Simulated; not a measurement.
# Ru7Ca3Ge2, r2SCAN: a self-consistent calculation at fixed positions

Program: an electronic-structure code (development build), plane waves with its own PAW datasets. The cell is a known structure type with other elements put in, at an estimated volume. It was generated, and needn't be a real material.

## Input

Lengths are in Å, energies in eV and positions fractional. Keys for the starting density, mixing and convergence are left out.

```yaml
crystal:
  lattice:
    - [5.619316, 0.0, 0.0]
    - [-2.809658, 4.866478, 0.0]
    - [-2.809658, 1.622159, 7.784807]
  atoms:
    - { symbol: Ru, position: [0.0, 0.0, 0.0] }
    - { symbol: Ca, position: [0.5, 0.5, 0.5] }
    - { symbol: Ru, position: [0.93894, 0.06106, 0.30558] }
    - { symbol: Ru, position: [0.93894, 0.5723, 0.30558] }
    - { symbol: Ru, position: [0.4277, 0.06106, 0.30558] }
    - { symbol: Ru, position: [0.06106, 0.93894, 0.69442] }
    - { symbol: Ru, position: [0.5723, 0.93894, 0.69442] }
    - { symbol: Ru, position: [0.06106, 0.4277, 0.69442] }
    - { symbol: Ge, position: [0.169, 0.831, 0.507] }
    - { symbol: Ge, position: [0.831, 0.169, 0.493] }
    - { symbol: Ca, position: [0.3551, 0.6449, 0.0653] }
    - { symbol: Ca, position: [0.6449, 0.3551, 0.9347] }
kpoints:
  mp_grid: { grid: [4, 4, 3], shift: [0.0, 0.0, 0.0] }
magnetization:
  spin_polarized: false
scf:
  occupations: { method: fermi_dirac }
  lower_state_search: "off"
hamiltonian:
  pseudopotentials: { kind: paw }
  xc: r2scan
basis:
  ecutwfc: 500
```

## Result

- Free energy: -55300.5590 eV per cell, -4608.3799 eV per atom (its zero depends on the PAW datasets)
- Energy extrapolated to zero smearing: -55300.2903 eV per cell
- Valence electrons: 170
- k-points at the start of the run: 17
- Spin: not polarised

Electrons near each atom are the smooth valence density's integral over a sphere (radii in Å: Ru 1.40, Ca 1.40, Ge 1.40). The spheres may overlap, only waves up to 11 Å⁻¹ are summed, and the values aren't ionic charges.

| Atom | Electrons |
|---|---|
| Ru 1 | 14.86 |
| Ca 2 | 8.54 |
| Ru 3 | 15.47 |
| Ru 4 | 15.47 |
| Ru 5 | 15.47 |
| Ru 6 | 15.47 |
| Ru 7 | 15.47 |
| Ru 8 | 15.47 |
| Ge 9 | 14.96 |
| Ge 10 | 14.96 |
| Ca 11 | 8.44 |
| Ca 12 | 8.44 |

Long-wave Fourier components of the smooth valence density, as its integral over the cell times exp(-iG·r), in electrons:

| h k l | d, Å | Re | Im |
|---|---|---|---|
| 0 0 1 | 7.785 | -34.3 | 0.00 |
| 0 1 0 | 4.764 | 32.4 | 0.00 |
| 1 0 0 | 4.764 | 32.4 | 0.00 |
| 1 -1 -1 | 4.764 | 32.4 | 0.00 |
| 1 0 -1 | 4.492 | -11.4 | 0.00 |
| 1 -1 0 | 4.492 | -11.4 | 0.00 |
| 0 1 1 | 4.492 | -11.4 | 0.00 |
| 0 0 2 | 3.892 | -4.32 | 0.00 |
| 0 1 -1 | 3.738 | -4.05 | 0.00 |
| 1 0 1 | 3.738 | -4.05 | 0.00 |
| 1 -1 -2 | 3.738 | -4.05 | 0.00 |
| 0 1 2 | 3.370 | 6.77 | 0.00 |
| 1 0 -2 | 3.370 | 6.77 | 0.00 |
| 1 -1 1 | 3.370 | 6.77 | 0.00 |

This state isn't known to be the ground state.
